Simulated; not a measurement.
# Ni4Se4Sb4, LDA: a self-consistent calculation at fixed positions

Program: an electronic-structure code (development build), plane waves with its own PAW datasets. The cell is a known structure type with other elements put in, then strained and with its atoms displaced. It was generated, and needn't be a real material.

## Input

Lengths are in Å, energies in eV and positions fractional. Keys for the starting density, mixing and convergence are left out.

```yaml
crystal:
  lattice:
    - [5.995222, -0.000559, -0.001324]
    - [-0.000559, 6.01713, 0.012934]
    - [-0.001324, 0.012934, 5.975909]
  atoms:
    - { symbol: Ni, position: [0.975509, 0.016795, 0.986527] }
    - { symbol: Ni, position: [0.522944, 0.031875, 0.445356] }
    - { symbol: Ni, position: [0.464529, 0.534287, 0.954953] }
    - { symbol: Ni, position: [0.019036, 0.446402, 0.473552] }
    - { symbol: Se, position: [0.40008, 0.380285, 0.416752] }
    - { symbol: Se, position: [0.070551, 0.628723, 0.902639] }
    - { symbol: Se, position: [0.890077, 0.151742, 0.614088] }
    - { symbol: Se, position: [0.619059, 0.893857, 0.113204] }
    - { symbol: Sb, position: [0.630564, 0.576439, 0.627967] }
    - { symbol: Sb, position: [0.897053, 0.353274, 0.129747] }
    - { symbol: Sb, position: [0.135837, 0.899882, 0.368397] }
    - { symbol: Sb, position: [0.371575, 0.125876, 0.881333] }
kpoints:
  mp_grid: { grid: [3, 3, 3], shift: [0.0, 0.5, 0.5] }
magnetization:
  spin_polarized: false
scf:
  occupations: { method: methfessel_paxton, width: 0.0287 }
  lower_state_search: "off"
hamiltonian:
  pseudopotentials: { kind: paw }
  xc: lda
basis:
  ecutwfc: 420
```

## Result

- Free energy: -69969.4488 eV per cell, -5830.7874 eV per atom (its zero depends on the PAW datasets)
- Energy extrapolated to zero smearing: -69969.4486 eV per cell
- Valence electrons: 196
- k-points at the start of the run: 14
- Spin: not polarised

Electrons near each atom are the smooth valence density's integral over a sphere (radii in Å: Ni 1.38, Se 1.40, Sb 1.40). The spheres may overlap, only waves up to 11 Å⁻¹ are summed, and the values aren't ionic charges.

| Atom | Electrons |
|---|---|
| Ni 1 | 18.21 |
| Ni 2 | 18.04 |
| Ni 3 | 17.93 |
| Ni 4 | 18.27 |
| Se 5 | 15.52 |
| Se 6 | 15.25 |
| Se 7 | 15.43 |
| Se 8 | 15.32 |
| Sb 9 | 13.54 |
| Sb 10 | 13.50 |
| Sb 11 | 13.17 |
| Sb 12 | 13.23 |

Long-wave Fourier components of the smooth valence density, as its integral over the cell times exp(-iG·r), in electrons:

| h k l | d, Å | Re | Im |
|---|---|---|---|
| 0 1 0 | 6.017 | 0.30 | -15.1 |
| 1 0 0 | 5.995 | 3.18 | 1.78 |
| 0 0 1 | 5.976 | 0.49 | -2.00 |
| 0 1 1 | 4.249 | 5.41 | 7.59 |
| 1 -1 0 | 4.247 | -1.49 | 13.0 |
| 1 1 0 | 4.247 | 1.92 | 0.87 |
| 1 0 -1 | 4.233 | 5.46 | -1.71 |
| 1 0 1 | 4.231 | 3.96 | 1.78 |
| 0 1 -1 | 4.231 | 6.07 | 30.1 |
| 1 -1 -1 | 3.467 | 15.8 | -8.15 |
| 1 1 1 | 3.466 | 18.4 | 15.0 |
| 1 1 -1 | 3.457 | 16.0 | -9.65 |
| 1 -1 1 | 3.457 | 23.9 | 18.9 |
| 0 2 0 | 3.009 | 53.6 | -4.26 |

This state isn't known to be the ground state.
